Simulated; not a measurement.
# AgCr, PBE: a self-consistent calculation at fixed positions

Program: an electronic-structure code (development build), plane waves with its own PAW datasets. The system is an isolated atom, molecule or cluster in a periodic box.

## Input

Lengths are in Å, energies in eV and positions fractional. Keys for the starting density, mixing and convergence are left out.

```yaml
crystal:
  lattice:
    - [9.995109, 0.0, 0.0]
    - [0.0, 9.972809, 0.0]
    - [0.0, 0.0, 12.826668]
  atoms:
    - { symbol: Ag, position: [0.456799317, 0.489120768, 0.378036188], spin: -3.6 }
    - { symbol: Cr, position: [0.543200683, 0.510879232, 0.621963812], spin: 0.13 }
kpoints:
  mp_grid: { grid: [1, 1, 1], shift: [0.0, 0.0, 0.0] }
magnetization:
  spin_polarized: true
scf:
  occupations: { method: gaussian, width: 0.0105 }
hamiltonian:
  pseudopotentials: { kind: paw }
  xc: pbe
basis:
  ecutwfc: 420
```

## Result

- Free energy: -10962.5719 eV per cell, -5481.2859 eV per atom (its zero depends on the PAW datasets)
- Valence electrons: 33
- Spin: collinear
- Total spin moment of the cell: about 5.0 μB

Electrons near each atom are the smooth valence density's integral over a sphere (radii in Å: Ag 1.40, Cr 1.40). The spheres may overlap, only waves up to 11 Å⁻¹ are summed, and the values aren't ionic charges. The spin moments are the program's own, from other spheres that don't overlap.

| Atom | Electrons | Spin moment, μB |
|---|---|---|
| Ag 1 | 17.82 | -0.19 |
| Cr 2 | 12.72 | 4.72 |

Long-wave Fourier components of the smooth valence density, as its integral over the cell times exp(-iG·r), in electrons:

| h k l | d, Å | Re | Im |
|---|---|---|---|
| 0 0 1 | 12.827 | -23.3 | -3.55 |
| 1 0 0 | 9.995 | -30.4 | -1.35 |
| 0 1 0 | 9.973 | -31.5 | -0.34 |
| 1 0 1 | 7.884 | 15.8 | 4.22 |
| 1 0 -1 | 7.884 | 27.1 | -2.33 |
| 0 1 1 | 7.873 | 20.8 | 3.63 |
| 0 1 -1 | 7.873 | 23.6 | -3.15 |
| 1 1 0 | 7.060 | 28.5 | 1.61 |
| 1 -1 0 | 7.060 | 29.6 | 0.97 |
| 0 0 2 | 6.413 | 1.38 | 4.73 |
| 1 1 1 | 6.185 | -13.4 | -4.20 |
| 1 1 -1 | 6.185 | -26.9 | 1.94 |
| 1 -1 1 | 6.185 | -16.8 | -3.87 |
| 1 -1 -1 | 6.185 | -25.0 | 2.51 |

This state isn't known to be the ground state.
